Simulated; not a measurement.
# O2TeLa2, PBE: a self-consistent calculation at fixed positions

Program: an electronic-structure code (development build), plane waves with its own PAW datasets. The cell is a known structure type with other elements put in, then strained and with its atoms displaced. It was generated, and needn't be a real material.

## Input

Lengths are in Å, energies in eV and positions fractional. Keys for the starting density, mixing and convergence are left out.

```yaml
crystal:
  lattice:
    - [0.009378, 4.104506, -0.004394]
    - [4.099489, 0.009378, -0.002935]
    - [2.059076, 2.063892, -6.519096]
  atoms:
    - { symbol: O, position: [0.237339, 0.731671, 0.504866] }
    - { symbol: O, position: [0.758888, 0.255316, 0.496089] }
    - { symbol: Te, position: [0.017419, 0.01466, 0.005324] }
    - { symbol: La, position: [0.333114, 0.346063, 0.313172] }
    - { symbol: La, position: [0.670671, 0.67832, 0.682612] }
kpoints:
  mp_grid: { grid: [5, 5, 3], shift: [0.5, 0.5, 0.0] }
magnetization:
  spin_polarized: false
scf:
  occupations: { method: fermi_dirac }
  lower_state_search: "off"
hamiltonian:
  pseudopotentials: { kind: paw }
  xc: pbe
basis:
  ecutwfc: 420
```

## Result

- Free energy: -20624.9717 eV per cell, -4124.9943 eV per atom (its zero depends on the PAW datasets)
- Energy extrapolated to zero smearing: -20624.9717 eV per cell
- Valence electrons: 50
- k-points at the start of the run: 38
- Spin: not polarised

Electrons near each atom are the smooth valence density's integral over a sphere (radii in Å: O 0.95, Te 1.40, La 1.40). The spheres may overlap, only waves up to 11 Å⁻¹ are summed, and the values aren't ionic charges.

| Atom | Electrons |
|---|---|
| O 1 | 5.71 |
| O 2 | 5.71 |
| Te 3 | 14.20 |
| La 4 | 8.28 |
| La 5 | 8.29 |

Long-wave Fourier components of the smooth valence density, as the integral over the cell of the density times exp(-iG·r), in electrons:

| h k l | d, Å | Re | Im |
|---|---|---|---|
| 0 0 1 | 6.515 | -4.16 | -0.53 |
| 1 0 1 | 3.917 | 3.99 | -1.67 |
| 1 0 0 | 3.913 | 6.53 | -1.20 |
| 0 1 1 | 3.912 | 5.09 | -1.00 |
| 0 1 0 | 3.909 | 4.92 | -0.65 |
| 0 0 2 | 3.258 | 13.4 | -0.91 |
| 1 0 2 | 2.986 | 17.2 | -1.54 |
| 0 1 2 | 2.983 | 16.9 | -1.88 |
| 1 0 -1 | 2.980 | 16.5 | -0.93 |
| 0 1 -1 | 2.979 | 18.2 | -1.22 |
| 1 1 1 | 2.907 | 7.56 | -3.14 |
| 1 -1 0 | 2.894 | 7.73 | 0.59 |
| 1 1 2 | 2.657 | 14.5 | -1.69 |
| 1 1 0 | 2.652 | 13.1 | -0.93 |

This state isn't known to be the ground state.
